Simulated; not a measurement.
# K4HgP2, PBE: a self-consistent calculation at fixed positions

Program: an electronic-structure code (development build), plane waves with its own PAW datasets. The cell is strained, with displaced atoms. It was generated, and needn't be a real material.

## Input

Lengths are in Å, energies in eV and positions fractional. Keys for the starting density, mixing and convergence are left out.

```yaml
crystal:
  lattice:
    - [2.845061, 4.841748, 0.136063]
    - [-2.779039, 4.80363, 0.108771]
    - [0.021268, -2.990981, 8.625759]
  atoms:
    - { symbol: K, position: [0.368843, 0.403044, 0.192579] }
    - { symbol: K, position: [0.654822, 0.537917, 0.83637] }
    - { symbol: Hg, position: [0.970471, 0.930421, 0.987847] }
    - { symbol: P, position: [0.099001, 0.070719, 0.274667] }
    - { symbol: P, position: [0.878884, 0.884551, 0.719186] }
    - { symbol: K, position: [0.191109, 0.215841, 0.633731] }
    - { symbol: K, position: [0.802358, 0.7968, 0.386681] }
kpoints:
  mp_grid: { grid: [4, 4, 2], shift: [0.5, 0.5, 0.5] }
magnetization:
  spin_polarized: false
scf:
  occupations: { method: fermi_dirac }
  lower_state_search: "off"
hamiltonian:
  pseudopotentials: { kind: paw }
  xc: pbe
total_charge: 1
basis:
  ecutwfc: 420
```

## Result

- Free energy: -21482.7506 eV per cell, -3068.9644 eV per atom (its zero depends on the PAW datasets)
- Energy extrapolated to zero smearing: -21482.6602 eV per cell
- Valence electrons: 65
- k-points at the start of the run: 16
- Spin: not polarised

Electrons near each atom are the smooth valence density's integral over a sphere (radii in Å: K 1.40, Hg 1.40, P 1.39). The spheres may overlap, only waves up to 11 Å⁻¹ are summed, and the values aren't ionic charges.

| Atom | Electrons |
|---|---|
| K 1 | 7.83 |
| K 2 | 7.83 |
| Hg 3 | 18.67 |
| P 4 | 4.23 |
| P 5 | 4.40 |
| K 6 | 7.84 |
| K 7 | 7.85 |

Long-wave Fourier components of the smooth valence density, as its integral over the cell times exp(-iG·r), in electrons:

| h k l | d, Å | Re | Im |
|---|---|---|---|
| 0 0 1 | 8.699 | 12.6 | 1.50 |
| 1 0 0 | 4.831 | 17.9 | 4.16 |
| 0 1 0 | 4.763 | 11.9 | 5.37 |
| 1 1 -1 | 4.695 | 12.5 | 7.71 |
| 1 1 0 | 4.596 | 7.26 | 10.4 |
| 1 0 -1 | 4.525 | 13.0 | 0.99 |
| 0 1 -1 | 4.503 | 5.88 | 5.57 |
| 0 0 2 | 4.349 | 1.52 | 3.54 |
| 1 0 1 | 3.976 | 3.24 | 5.27 |
| 0 1 1 | 3.914 | 5.79 | 5.18 |
| 1 1 -2 | 3.784 | 5.89 | 3.58 |
| 1 1 1 | 3.634 | 29.0 | 7.35 |
| 0 1 -2 | 3.514 | 29.4 | 8.11 |
| 1 0 -2 | 3.508 | 31.5 | 3.16 |

This state isn't known to be the ground state.
